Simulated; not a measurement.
# S8Rb4W2, a composed functional: a self-consistent calculation at fixed positions

Program: an electronic-structure code (development build), plane waves with its own PAW datasets. The cell is a known structure type with other elements put in, at an estimated volume. It was generated, and needn't be a real material.

## Input

Lengths are in Å, energies in eV and positions fractional. Keys for the starting density, mixing and convergence are left out.

```yaml
crystal:
  lattice:
    - [0.0, 6.91114832, 0.0]
    - [7.06014759, -3.45557416, 0.0]
    - [3.76156685, 0.0, -7.77425488]
  atoms:
    - { symbol: S, position: [0.084, 0.168, 0.649] }
    - { symbol: S, position: [0.916, 0.832, 0.351] }
    - { symbol: Rb, position: [0.517, 0.034, 0.757] }
    - { symbol: Rb, position: [0.483, 0.966, 0.243] }
    - { symbol: S, position: [0.38, 0.282, 0.926] }
    - { symbol: S, position: [0.098, 0.718, 0.074] }
    - { symbol: S, position: [0.62, 0.718, 0.074] }
    - { symbol: S, position: [0.902, 0.282, 0.926] }
    - { symbol: S, position: [0.336, 0.672, 0.623] }
    - { symbol: S, position: [0.664, 0.328, 0.377] }
    - { symbol: W, position: [0.175, 0.35, 0.773] }
    - { symbol: W, position: [0.825, 0.65, 0.227] }
    - { symbol: Rb, position: [0.846, 0.692, 0.738] }
    - { symbol: Rb, position: [0.154, 0.308, 0.262] }
kpoints:
  mp_grid: { grid: [3, 3, 3], shift: [0.0, 0.0, 0.0] }
magnetization:
  spin_polarized: false
scf:
  occupations: { method: fermi_dirac }
  lower_state_search: "off"
hamiltonian:
  pseudopotentials: { kind: paw }
  xc: { exchange: { rpw86: 0.39, b88: 0.61 }, correlation: lda }
basis:
  ecutwfc: 420
```

## Result

- Free energy: -41792.8464 eV per cell, -2985.2033 eV per atom (its zero depends on the PAW datasets)
- Energy extrapolated to zero smearing: -41792.8464 eV per cell
- Valence electrons: 112
- k-points at the start of the run: 10
- Spin: not polarised

Electrons near each atom are the smooth valence density's integral over a sphere (radii in Å: S 1.32, Rb 1.40, W 1.40). The spheres may overlap, only waves up to 11 Å⁻¹ are summed, and the values aren't ionic charges.

| Atom | Electrons |
|---|---|
| S 1 | 5.85 |
| S 2 | 5.85 |
| Rb 3 | 7.51 |
| Rb 4 | 7.51 |
| S 5 | 5.76 |
| S 6 | 5.76 |
| S 7 | 5.76 |
| S 8 | 5.76 |
| S 9 | 5.71 |
| S 10 | 5.71 |
| W 11 | 13.78 |
| W 12 | 13.78 |
| Rb 13 | 7.51 |
| Rb 14 | 7.51 |

Long-wave Fourier components of the smooth valence density, as its integral over the cell times exp(-iG·r), in electrons:

| h k l | d, Å | Re | Im |
|---|---|---|---|
| 0 0 1 | 7.774 | 8.29 | 0.00 |
| 0 1 1 | 6.499 | 14.2 | 0.00 |
| 0 1 0 | 6.355 | -8.80 | 0.00 |
| 1 0 0 | 6.072 | 8.86 | 0.00 |
| 1 -1 0 | 6.072 | 8.86 | 0.00 |
| 1 0 1 | 5.356 | 16.8 | 0.00 |
| 1 -1 -1 | 5.356 | 16.8 | 0.00 |
| 1 0 -1 | 4.365 | -15.6 | 0.00 |
| 1 -1 1 | 4.365 | -15.6 | 0.00 |
| 0 1 2 | 4.238 | 20.2 | 0.00 |
| 0 1 -1 | 4.119 | -18.2 | 0.00 |
| 0 0 2 | 3.887 | -32.5 | 0.00 |
| 1 1 1 | 3.871 | -10.8 | 0.00 |
| 1 -2 -1 | 3.871 | -10.8 | 0.00 |

This state isn't known to be the ground state.
